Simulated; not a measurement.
# Au4Zn4, PBE: a self-consistent calculation at fixed positions

Program: an electronic-structure code (development build), plane waves with its own PAW datasets. The cell is strained, with displaced atoms. It was generated, and needn't be a real material.

## Input

Lengths are in Å, energies in eV and positions fractional. Keys for the starting density, mixing and convergence are left out.

```yaml
crystal:
  lattice:
    - [3.328418, 3.194994, -3.172582]
    - [-3.307945, 3.285301, 3.283362]
    - [3.221802, 0.065627, 3.131593]
  atoms:
    - { symbol: Au, position: [0.022013, 0.016703, 0.008987] }
    - { symbol: Au, position: [0.49973, 0.493448, 0.997695] }
    - { symbol: Au, position: [0.744893, 0.260758, 0.516701] }
    - { symbol: Au, position: [0.277856, 0.752925, 0.468955] }
    - { symbol: Zn, position: [0.260413, 0.278167, 0.496993] }
    - { symbol: Zn, position: [0.753814, 0.763474, 0.519518] }
    - { symbol: Zn, position: [0.513472, 0.017338, 0.986418] }
    - { symbol: Zn, position: [0.008975, 0.515858, 0.991875] }
kpoints:
  mp_grid: { grid: [4, 4, 4], shift: [0.0, 0.0, 0.0] }
magnetization:
  spin_polarized: false
scf:
  occupations: { method: fermi_dirac }
  lower_state_search: "off"
hamiltonian:
  pseudopotentials: { kind: paw }
  xc: pbe
basis:
  ecutwfc: 420
```

## Result

- Free energy: -65874.9279 eV per cell, -8234.3660 eV per atom (its zero depends on the PAW datasets)
- Energy extrapolated to zero smearing: -65874.8938 eV per cell
- Valence electrons: 124
- k-points at the start of the run: 36
- Spin: not polarised

Electrons near each atom are the smooth valence density's integral over a sphere (radii in Å: Au 1.40, Zn 1.40). The spheres may overlap, only waves up to 11 Å⁻¹ are summed, and the values aren't ionic charges.

| Atom | Electrons |
|---|---|
| Au 1 | 17.80 |
| Au 2 | 17.87 |
| Au 3 | 17.84 |
| Au 4 | 17.85 |
| Zn 5 | 11.24 |
| Zn 6 | 11.16 |
| Zn 7 | 11.23 |
| Zn 8 | 11.17 |

Long-wave Fourier components of the smooth valence density, as its integral over the cell times exp(-iG·r), in electrons:

| h k l | d, Å | Re | Im |
|---|---|---|---|
| 0 1 0 | 5.358 | -1.83 | -2.29 |
| 1 0 0 | 5.257 | -3.87 | -1.69 |
| 1 -1 0 | 4.627 | 0.17 | 0.81 |
| 0 0 1 | 4.490 | 0.37 | 0.42 |
| 1 0 1 | 3.483 | -2.37 | -2.70 |
| 0 1 1 | 3.454 | 3.99 | -2.51 |
| 0 1 -1 | 3.428 | -1.22 | -1.25 |
| 1 0 -1 | 3.349 | 8.07 | -1.07 |
| 1 -1 1 | 3.269 | 15.2 | -3.44 |
| 1 1 0 | 3.239 | 14.8 | 0.80 |
| 1 -1 -1 | 3.177 | 13.6 | -3.92 |
| 1 -2 0 | 2.807 | 2.22 | 1.55 |
| 2 -1 0 | 2.763 | 4.87 | -2.32 |
| 0 2 0 | 2.679 | 0.10 | 1.27 |

This state isn't known to be the ground state.
